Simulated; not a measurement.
# Co6Ti2, r2SCAN: a self-consistent calculation at fixed positions

Program: an electronic-structure code (development build), plane waves with its own PAW datasets. The cell is disordered. It was generated, and needn't be a real material.

## Input

Lengths are in Å, energies in eV and positions fractional. Keys for the starting density, mixing and convergence are left out.

```yaml
crystal:
  lattice:
    - [5.034279, 1.160372, -0.132591]
    - [0.368735, 3.992357, 0.172368]
    - [0.504089, 1.022111, 5.169247]
  atoms:
    - { symbol: Co, position: [0.089078, 0.963896, 0.74576] }
    - { symbol: Co, position: [0.52883, 0.034379, 0.440161] }
    - { symbol: Co, position: [0.202053, 0.890396, 0.292448] }
    - { symbol: Co, position: [0.291897, 0.42638, 0.097915] }
    - { symbol: Co, position: [0.875448, 0.644732, 0.263676] }
    - { symbol: Co, position: [0.907849, 0.577652, 0.66931] }
    - { symbol: Ti, position: [0.787953, 0.246129, 0.065104] }
    - { symbol: Ti, position: [0.513845, 0.909734, 0.908495] }
kpoints:
  mp_grid: { grid: [4, 5, 4], shift: [0.5, 0.0, 0.0] }
magnetization:
  spin_polarized: false
scf:
  occupations: { method: gaussian, width: 0.0169 }
  lower_state_search: "off"
hamiltonian:
  pseudopotentials: { kind: paw }
  xc: r2scan
basis:
  ecutwfc: 500
```

## Result

- Free energy: -35791.5815 eV per cell, -4473.9477 eV per atom (its zero depends on the PAW datasets)
- Energy extrapolated to zero smearing: -35791.5809 eV per cell
- Valence electrons: 126
- k-points at the start of the run: 40
- Spin: not polarised

Electrons near each atom are the smooth valence density's integral over a sphere (radii in Å: Co 1.39, Ti 1.40). The spheres may overlap, only waves up to 11 Å⁻¹ are summed, and the values aren't ionic charges.

| Atom | Electrons |
|---|---|
| Co 1 | 17.01 |
| Co 2 | 17.03 |
| Co 3 | 17.19 |
| Co 4 | 17.31 |
| Co 5 | 17.48 |
| Co 6 | 17.25 |
| Ti 7 | 11.66 |
| Ti 8 | 11.40 |

Long-wave Fourier components of the smooth valence density, as its integral over the cell times exp(-iG·r), in electrons:

| h k l | d, Å | Re | Im |
|---|---|---|---|
| 0 0 1 | 5.131 | 2.58 | -14.3 |
| 1 0 0 | 4.907 | 14.3 | -5.03 |
| 0 1 0 | 3.719 | 11.9 | 16.3 |
| 1 0 1 | 3.616 | -9.48 | 3.86 |
| 1 1 0 | 3.504 | -17.2 | 1.58 |
| 1 0 -1 | 3.480 | 2.93 | -15.6 |
| 0 1 1 | 3.387 | -12.5 | -5.68 |
| 1 1 1 | 3.274 | 25.3 | 6.31 |
| 0 1 -1 | 2.738 | -12.1 | -16.4 |
| 1 1 -1 | 2.621 | 3.46 | 0.86 |
| 1 -1 0 | 2.615 | -15.5 | -26.9 |
| 0 0 2 | 2.566 | -19.8 | -4.53 |
| 1 -1 -1 | 2.468 | 11.8 | 14.9 |
| 2 0 0 | 2.453 | 1.60 | 8.61 |

This state isn't known to be the ground state.
